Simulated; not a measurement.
# Si4Co2Tb2, r2SCAN: a self-consistent calculation at fixed positions

Program: an electronic-structure code (development build), plane waves with its own PAW datasets. The cell is strained, with displaced atoms. It was generated, and needn't be a real material.

## Input

Lengths are in Å, energies in eV and positions fractional. Keys for the starting density, mixing and convergence are left out.

```yaml
crystal:
  lattice:
    - [3.989985, -0.029564, -0.030019]
    - [2.054744, -8.173699, 0.112213]
    - [0.029557, 0.061979, -3.788618]
  atoms:
    - { symbol: Si, position: [0.747069, 0.50356, 0.774119] }
    - { symbol: Si, position: [0.236167, 0.500035, 0.23484] }
    - { symbol: Co, position: [0.315152, 0.354244, 0.751014] }
    - { symbol: Co, position: [0.665233, 0.647515, 0.251549] }
    - { symbol: Tb, position: [0.108532, 0.777255, 0.738994] }
    - { symbol: Tb, position: [0.901752, 0.217356, 0.264094] }
    - { symbol: Si, position: [0.424448, 0.109628, 0.772689] }
    - { symbol: Si, position: [0.560545, 0.906101, 0.243223] }
kpoints:
  mp_grid: { grid: [5, 3, 5], shift: [0.0, 0.0, 0.0] }
magnetization:
  spin_polarized: false
scf:
  occupations: { method: fermi_dirac }
  lower_state_search: standard
hamiltonian:
  pseudopotentials: { kind: paw }
  xc: r2scan
basis:
  ecutwfc: 500
```

## Result

- Free energy: -32726.6537 eV per cell, -4090.8317 eV per atom (its zero depends on the PAW datasets)
- Energy extrapolated to zero smearing: -32726.5426 eV per cell
- Valence electrons: 88
- k-points at the start of the run: 38
- Spin: not polarised

Electrons near each atom are the smooth valence density's integral over a sphere (radii in Å: Si 1.40, Co 1.39, Tb 1.40). The spheres may overlap, only waves up to 11 Å⁻¹ are summed, and the values aren't ionic charges.

| Atom | Electrons |
|---|---|
| Si 1 | 3.97 |
| Si 2 | 3.95 |
| Co 3 | 17.68 |
| Co 4 | 17.60 |
| Tb 5 | 16.91 |
| Tb 6 | 16.93 |
| Si 7 | 3.93 |
| Si 8 | 3.71 |

Long-wave Fourier components of the smooth valence density, as its integral over the cell times exp(-iG·r), in electrons:

| h k l | d, Å | Re | Im |
|---|---|---|---|
| 0 1 0 | 8.155 | -14.5 | 0.02 |
| 0 2 0 | 4.077 | -28.9 | -1.03 |
| 1 1 0 | 3.889 | 4.18 | -1.01 |
| 1 0 0 | 3.862 | 5.71 | -1.67 |
| 0 0 1 | 3.787 | -1.36 | -0.01 |
| 0 1 -1 | 3.478 | 1.08 | 0.61 |
| 0 1 1 | 3.393 | -2.02 | -0.68 |
| 1 2 0 | 3.240 | 11.5 | 1.40 |
| 1 -1 0 | 3.193 | 13.7 | 2.14 |
| 0 2 -1 | 2.820 | 31.8 | 0.45 |
| 1 0 1 | 2.735 | 31.9 | 0.62 |
| 0 2 1 | 2.731 | -27.6 | 0.01 |
| 1 1 1 | 2.723 | -36.0 | -0.62 |
| 0 3 0 | 2.718 | 8.91 | -0.79 |

This state isn't known to be the ground state.
